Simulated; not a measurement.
# V2Pt6, a composed functional: a self-consistent calculation at fixed positions

Program: an electronic-structure code (development build), plane waves with its own PAW datasets. The cell is strained, with displaced atoms. It was generated, and needn't be a real material.

## Input

Lengths are in Å, energies in eV and positions fractional. Keys for the starting density, mixing and convergence are left out.

```yaml
crystal:
  lattice:
    - [4.004702, -0.023152, -3.938998]
    - [0.00419, 3.827375, 0.027342]
    - [3.938065, 0.031531, 3.872362]
  atoms:
    - { symbol: V, position: [0.99118, 0.007901, 0.989146] }
    - { symbol: V, position: [0.48893, 0.013686, 0.515723] }
    - { symbol: Pt, position: [0.295986, 0.503801, 0.743614] }
    - { symbol: Pt, position: [0.742948, 0.502996, 0.242824] }
    - { symbol: Pt, position: [0.023774, 0.007729, 0.481493] }
    - { symbol: Pt, position: [0.492703, 0.940882, 0.037536] }
    - { symbol: Pt, position: [0.243412, 0.492257, 0.240909] }
    - { symbol: Pt, position: [0.734245, 0.514431, 0.735515] }
kpoints:
  mp_grid: { grid: [3, 5, 3], shift: [0.0, 0.0, 0.0] }
magnetization:
  spin_polarized: false
scf:
  occupations: { method: fermi_dirac }
  lower_state_search: "off"
hamiltonian:
  pseudopotentials: { kind: paw }
  xc: { exchange: r2scan, correlation: pbe }
basis:
  ecutwfc: 500
```

## Result

- Free energy: -81044.6916 eV per cell, -10130.5865 eV per atom (its zero depends on the PAW datasets)
- Energy extrapolated to zero smearing: -81044.5125 eV per cell
- Valence electrons: 134
- k-points at the start of the run: 23
- Spin: not polarised

Electrons near each atom are the smooth valence density's integral over a sphere (radii in Å: V 1.40, Pt 1.40). The spheres may overlap, only waves up to 11 Å⁻¹ are summed, and the values aren't ionic charges.

| Atom | Electrons |
|---|---|
| V 1 | 12.06 |
| V 2 | 12.36 |
| Pt 3 | 17.31 |
| Pt 4 | 17.23 |
| Pt 5 | 17.17 |
| Pt 6 | 17.38 |
| Pt 7 | 17.32 |
| Pt 8 | 17.23 |

Long-wave Fourier components of the smooth valence density, as its integral over the cell times exp(-iG·r), in electrons:

| h k l | d, Å | Re | Im |
|---|---|---|---|
| 1 0 0 | 5.616 | -6.11 | -2.60 |
| 0 0 1 | 5.522 | -0.77 | -3.56 |
| 1 0 1 | 3.971 | -7.07 | -2.04 |
| 1 0 -1 | 3.905 | -5.43 | 5.53 |
| 0 1 0 | 3.827 | -7.74 | 3.89 |
| 1 -1 0 | 3.175 | 6.55 | 1.86 |
| 0 1 1 | 3.163 | -1.27 | 2.42 |
| 1 1 0 | 3.150 | 3.59 | -7.26 |
| 0 1 -1 | 3.128 | 0.01 | 7.01 |
| 2 0 0 | 2.808 | -3.36 | 1.73 |
| 0 0 2 | 2.761 | -5.81 | -7.48 |
| 1 1 1 | 2.759 | -4.16 | 3.18 |
| 1 -1 -1 | 2.753 | -4.89 | 2.13 |
| 1 -1 1 | 2.752 | -3.20 | 11.4 |

This state isn't known to be the ground state.
